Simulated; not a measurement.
# O8Te2Se2Cr6Ir2, PBE: a self-consistent calculation at fixed positions

Program: an electronic-structure code (development build), plane waves with its own PAW datasets. The cell is a stack of two films. It was generated, and needn't be a real material.

## Input

Lengths are in Å, energies in eV and positions fractional. Keys for the starting density, mixing and convergence are left out.

```yaml
crystal:
  lattice:
    - [6.689885, 0.042229, -0.038878]
    - [-0.055792, -4.562984, 0.028112]
    - [-0.059506, -0.063075, 10.334057]
  atoms:
    - { symbol: O, position: [0.786422, 0.813062, 0.126793] }
    - { symbol: Te, position: [0.095347, 0.805268, 0.134508] }
    - { symbol: O, position: [0.097868, 0.140823, 0.292188] }
    - { symbol: O, position: [0.104613, 0.196108, 0.06066] }
    - { symbol: O, position: [0.407819, 0.792849, 0.128956] }
    - { symbol: O, position: [0.598811, 0.140602, 0.293711] }
    - { symbol: Se, position: [0.091559, 0.066409, 0.449718] }
    - { symbol: Te, position: [0.595999, 0.796926, 0.460273] }
    - { symbol: O, position: [0.604616, 0.201187, 0.537719] }
    - { symbol: O, position: [0.280771, 0.81344, 0.466331] }
    - { symbol: O, position: [0.898215, 0.805776, 0.456437] }
    - { symbol: Se, position: [0.588397, 0.059316, 0.144076] }
    - { symbol: Cr, position: [0.093056, 0.400919, 0.846827] }
    - { symbol: Cr, position: [0.722119, 0.13125, 0.762177] }
    - { symbol: Cr, position: [0.342233, 0.38328, 0.682445] }
    - { symbol: Cr, position: [0.722241, 0.643971, 0.761771] }
    - { symbol: Cr, position: [0.348199, 0.897546, 0.846226] }
    - { symbol: Cr, position: [0.105126, 0.909538, 0.683072] }
    - { symbol: Ir, position: [0.466252, 0.393475, 0.927102] }
    - { symbol: Ir, position: [0.974571, 0.899969, 0.93043] }
kpoints:
  mp_grid: { grid: [3, 4, 2], shift: [0.5, 0.5, 0.0] }
magnetization:
  spin_polarized: false
scf:
  occupations: { method: fermi_dirac }
  lower_state_search: "off"
hamiltonian:
  pseudopotentials: { kind: paw }
  xc: pbe
basis:
  ecutwfc: 420
```

## Result

- Free energy: -73551.2872 eV per cell, -3677.5644 eV per atom (its zero depends on the PAW datasets)
- Energy extrapolated to zero smearing: -73550.9780 eV per cell
- Valence electrons: 230
- k-points at the start of the run: 12
- Spin: not polarised

Electrons near each atom are the smooth valence density's integral over a sphere (radii in Å: O 0.95, Te 1.40, Se 1.40, Cr 1.40, Ir 1.40). The spheres may overlap, only waves up to 11 Å⁻¹ are summed, and the values aren't ionic charges.

| Atom | Electrons |
|---|---|
| O 1 | 5.75 |
| Te 2 | 14.61 |
| O 3 | 5.77 |
| O 4 | 5.68 |
| O 5 | 5.79 |
| O 6 | 5.84 |
| Se 7 | 16.79 |
| Te 8 | 14.14 |
| O 9 | 5.55 |
| O 10 | 5.75 |
| O 11 | 5.77 |
| Se 12 | 17.01 |
| Cr 13 | 13.45 |
| Cr 14 | 13.46 |
| Cr 15 | 13.18 |
| Cr 16 | 13.48 |
| Cr 17 | 13.48 |
| Cr 18 | 13.34 |
| Ir 19 | 15.88 |
| Ir 20 | 16.36 |

Long-wave Fourier components of the smooth valence density, as its integral over the cell times exp(-iG·r), in electrons:

| h k l | d, Å | Re | Im |
|---|---|---|---|
| 0 0 1 | 10.333 | 19.2 | 32.4 |
| 1 0 0 | 6.689 | 1.99 | -11.4 |
| 1 0 -1 | 5.644 | -2.46 | -4.10 |
| 1 0 1 | 5.586 | 8.24 | -4.55 |
| 0 0 2 | 5.167 | -4.84 | 12.1 |
| 0 1 0 | 4.562 | 50.8 | 13.4 |
| 0 1 1 | 4.192 | 0.06 | -25.8 |
| 0 1 -1 | 4.155 | -14.9 | 23.4 |
| 1 0 -2 | 4.111 | 2.92 | -13.8 |
| 1 0 2 | 4.066 | 7.28 | -1.36 |
| 1 -1 0 | 3.802 | 22.9 | -10.3 |
| 1 1 0 | 3.737 | 13.8 | 15.8 |
| 1 -1 -1 | 3.587 | -12.9 | -18.6 |
| 1 -1 1 | 3.549 | -3.91 | 9.12 |

This state isn't known to be the ground state.
